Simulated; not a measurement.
# LuCu5, a composed functional: a self-consistent calculation at fixed positions

Program: an electronic-structure code (development build), plane waves with its own PAW datasets. The cell is a known structure type with other elements put in, at an estimated volume. It was generated, and needn't be a real material.

## Input

Lengths are in Å, energies in eV and positions fractional. Keys for the starting density, mixing and convergence are left out.

```yaml
crystal:
  lattice:
    - [2.508678, 4.345154, 0.0]
    - [-2.508678, 4.345154, 0.0]
    - [0.0, 0.0, 4.05324]
  atoms:
    - { symbol: Lu, position: [0.0, 0.0, 0.0] }
    - { symbol: Cu, position: [0.3333, 0.3334, 0.0] }
    - { symbol: Cu, position: [0.6666, 0.6667, 0.0] }
    - { symbol: Cu, position: [0.5, 0.5, 0.5] }
    - { symbol: Cu, position: [0.5, 0.0, 0.5] }
    - { symbol: Cu, position: [0.0, 0.5, 0.5] }
kpoints:
  mp_grid: { grid: [3, 3, 3], shift: [0, 0, 0] }
magnetization:
  spin_polarized: false
scf:
  occupations: { method: fermi_dirac, width: 0.0326 }
hamiltonian:
  pseudopotentials: { kind: paw }
  xc:
    exchange: hjs_pbesol
    correlation: pbesol
    exx: { coeff: 0.35, omega: 0.25 }
basis:
  ecutwfc: 420
```

## Result

The hybrid ran on the mesh above. Its free energy and density were then corrected to a 4×4×5 mesh, by adding the change that a PBEsol run showed between the two meshes.

- Free energy: -47665.9989 eV per cell, -7944.3331 eV per atom (its zero depends on the PAW datasets)
- Valence electrons: 120
- k-points at the start of the run: 8
- Spin: not polarised

Electrons near each atom are the smooth valence density's integral over a sphere (radii in Å: Lu 1.40, Cu 1.40). The spheres may overlap, only waves up to 11 Å⁻¹ are summed, and the values aren't ionic charges.

| Atom | Electrons |
|---|---|
| Lu 1 | 22.72 |
| Cu 2 | 18.79 |
| Cu 3 | 18.79 |
| Cu 4 | 18.86 |
| Cu 5 | 18.86 |
| Cu 6 | 18.86 |

Long-wave Fourier components of the smooth valence density, as the integral over the cell of the density times exp(-iG·r), in electrons:

| h k l | d, Å | Re | Im |
|---|---|---|---|
| 0 1 0 | 4.345 | -13.0 | 0.01 |
| 1 0 0 | 4.345 | -13.0 | -0.01 |
| 1 1 0 | 4.345 | -13.0 | 0.00 |
| 0 0 1 | 4.053 | 3.55 | 0.00 |
| 0 1 1 | 2.964 | 17.0 | 0.00 |
| 0 1 -1 | 2.964 | 17.0 | 0.00 |
| 1 0 1 | 2.964 | 17.0 | 0.00 |
| 1 0 -1 | 2.964 | 17.0 | 0.00 |
| 1 1 1 | 2.964 | 17.0 | 0.00 |
| 1 1 -1 | 2.964 | 17.0 | 0.00 |
| 1 -1 0 | 2.509 | 28.4 | 0.02 |
| 1 2 0 | 2.509 | 28.4 | -0.01 |
| 2 1 0 | 2.509 | 28.4 | 0.01 |
| 0 2 0 | 2.173 | 38.0 | 0.01 |

This state isn't known to be the ground state.
